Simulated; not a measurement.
# KTiS2, BLYP: a self-consistent calculation at fixed positions

Program: an electronic-structure code (development build), plane waves with its own PAW datasets. The cell is a known structure type with other elements put in, then strained and with its atoms displaced. It was generated, and needn't be a real material.

## Input

Lengths are in Å, energies in eV and positions fractional. Keys for the starting density, mixing and convergence are left out.

```yaml
crystal:
  lattice:
    - [1.901456, 3.284575, -0.006674]
    - [-2.071381, 3.382681, 0.005911]
    - [-2.037709, 1.159455, 6.942775]
  atoms:
    - { symbol: K, position: [0.97449, 0.069861, 0.978174] }
    - { symbol: Ti, position: [0.449049, 0.042351, 0.493687] }
    - { symbol: S, position: [0.152352, 0.564841, 0.688927] }
    - { symbol: S, position: [0.726351, 0.471208, 0.301292] }
kpoints:
  mp_grid: { grid: [6, 5, 3], shift: [0.0, 0.5, 0.5] }
magnetization:
  spin_polarized: false
scf:
  occupations: { method: cold, width: 0.0469 }
  lower_state_search: "off"
hamiltonian:
  pseudopotentials: { kind: paw }
  xc: blyp
basis:
  ecutwfc: 420
```

## Result

- Free energy: -5867.8693 eV per cell, -1466.9673 eV per atom (its zero depends on the PAW datasets)
- Energy extrapolated to zero smearing: -5867.8694 eV per cell
- Valence electrons: 33
- k-points at the start of the run: 46
- Spin: not polarised

Electrons near each atom are the smooth valence density's integral over a sphere (radii in Å: K 1.40, Ti 1.40, S 1.32). The spheres may overlap, only waves up to 11 Å⁻¹ are summed, and the values aren't ionic charges.

| Atom | Electrons |
|---|---|
| K 1 | 7.90 |
| Ti 2 | 10.63 |
| S 3 | 5.38 |
| S 4 | 5.35 |

Long-wave Fourier components of the smooth valence density, as its integral over the cell times exp(-iG·r), in electrons:

| h k l | d, Å | Re | Im |
|---|---|---|---|
| 0 0 1 | 6.936 | -6.52 | 0.53 |
| 0 0 2 | 3.468 | 8.28 | 1.85 |
| 0 1 1 | 3.442 | -1.99 | 0.07 |
| 0 1 0 | 3.301 | 6.47 | -3.71 |
| 1 0 0 | 3.292 | -0.58 | -1.03 |
| 1 1 0 | 3.289 | -2.08 | -1.80 |
| 1 0 -1 | 3.183 | 7.07 | 0.18 |
| 1 1 1 | 3.171 | 7.38 | -1.73 |
| 0 1 2 | 2.904 | 16.5 | -2.37 |
| 1 1 -1 | 2.806 | 15.4 | -0.79 |
| 1 0 1 | 2.801 | 14.5 | 5.37 |
| 0 1 -1 | 2.666 | 0.06 | -0.81 |
| 1 0 -2 | 2.611 | -0.17 | -1.44 |
| 1 1 2 | 2.600 | 0.26 | -0.08 |

This state isn't known to be the ground state.
